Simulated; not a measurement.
# Cs4Si2Sb4, r2SCAN: a self-consistent calculation at fixed positions

Program: an electronic-structure code (development build), plane waves with its own PAW datasets. The cell is a known structure type with other elements put in, then strained and with its atoms displaced. It was generated, and needn't be a real material.

## Input

Lengths are in Å, energies in eV and positions fractional. Keys for the starting density, mixing and convergence are left out.

```yaml
crystal:
  lattice:
    - [0.031259, -0.004379, 6.702408]
    - [7.246703, -4.072624, 3.388904]
    - [7.236248, 4.112261, -3.318669]
  atoms:
    - { symbol: Cs, position: [0.346076, 0.045449, 0.672299] }
    - { symbol: Cs, position: [0.683538, 0.970089, 0.321485] }
    - { symbol: Cs, position: [0.208129, 0.675608, 0.012272] }
    - { symbol: Cs, position: [0.843573, 0.279349, 0.017515] }
    - { symbol: Si, position: [0.202218, 0.50526, 0.515605] }
    - { symbol: Si, position: [0.805103, 0.479972, 0.523947] }
    - { symbol: Sb, position: [0.371258, 0.754734, 0.466659] }
    - { symbol: Sb, position: [0.658904, 0.26729, 0.541479] }
    - { symbol: Sb, position: [0.110273, 0.467087, 0.71268] }
    - { symbol: Sb, position: [0.864385, 0.578495, 0.238247] }
kpoints:
  mp_grid: { grid: [4, 3, 3], shift: [0.0, 0.0, 0.5] }
magnetization:
  spin_polarized: false
scf:
  occupations: { method: fermi_dirac }
  lower_state_search: "off"
hamiltonian:
  pseudopotentials: { kind: paw }
  xc: r2scan
basis:
  ecutwfc: 500
```

## Result

- Free energy: -50017.2762 eV per cell, -5001.7276 eV per atom (its zero depends on the PAW datasets)
- Energy extrapolated to zero smearing: -50017.2729 eV per cell
- Valence electrons: 104
- k-points at the start of the run: 19
- Spin: not polarised

Electrons near each atom are the smooth valence density's integral over a sphere (radii in Å: Cs 1.40, Si 1.40, Sb 1.40). The spheres may overlap, only waves up to 11 Å⁻¹ are summed, and the values aren't ionic charges.

| Atom | Electrons |
|---|---|
| Cs 1 | 6.71 |
| Cs 2 | 6.71 |
| Cs 3 | 6.69 |
| Cs 4 | 6.68 |
| Si 5 | 3.94 |
| Si 6 | 3.93 |
| Sb 7 | 13.14 |
| Sb 8 | 13.23 |
| Sb 9 | 13.96 |
| Sb 10 | 13.35 |

Long-wave Fourier components of the smooth valence density, as its integral over the cell times exp(-iG·r), in electrons:

| h k l | d, Å | Re | Im |
|---|---|---|---|
| 0 1 1 | 7.241 | 17.0 | -1.13 |
| 0 0 1 | 7.139 | -27.2 | -0.37 |
| 0 1 0 | 7.107 | -23.2 | 2.15 |
| 1 1 0 | 6.105 | -3.48 | -0.95 |
| 1 0 -1 | 6.061 | -2.82 | 0.39 |
| 1 1 -1 | 5.188 | 1.45 | 1.06 |
| 1 0 0 | 5.181 | 3.08 | 2.57 |
| 1 1 1 | 4.235 | -10.5 | 1.17 |
| 1 2 0 | 4.225 | 18.5 | -7.01 |
| 1 0 -2 | 4.209 | -19.0 | 2.94 |
| 1 -1 -1 | 4.192 | 19.1 | 4.00 |
| 0 1 2 | 4.167 | -6.27 | 5.54 |
| 0 2 1 | 4.148 | -5.75 | -2.67 |
| 0 1 -1 | 4.090 | -15.3 | 2.35 |

This state isn't known to be the ground state.
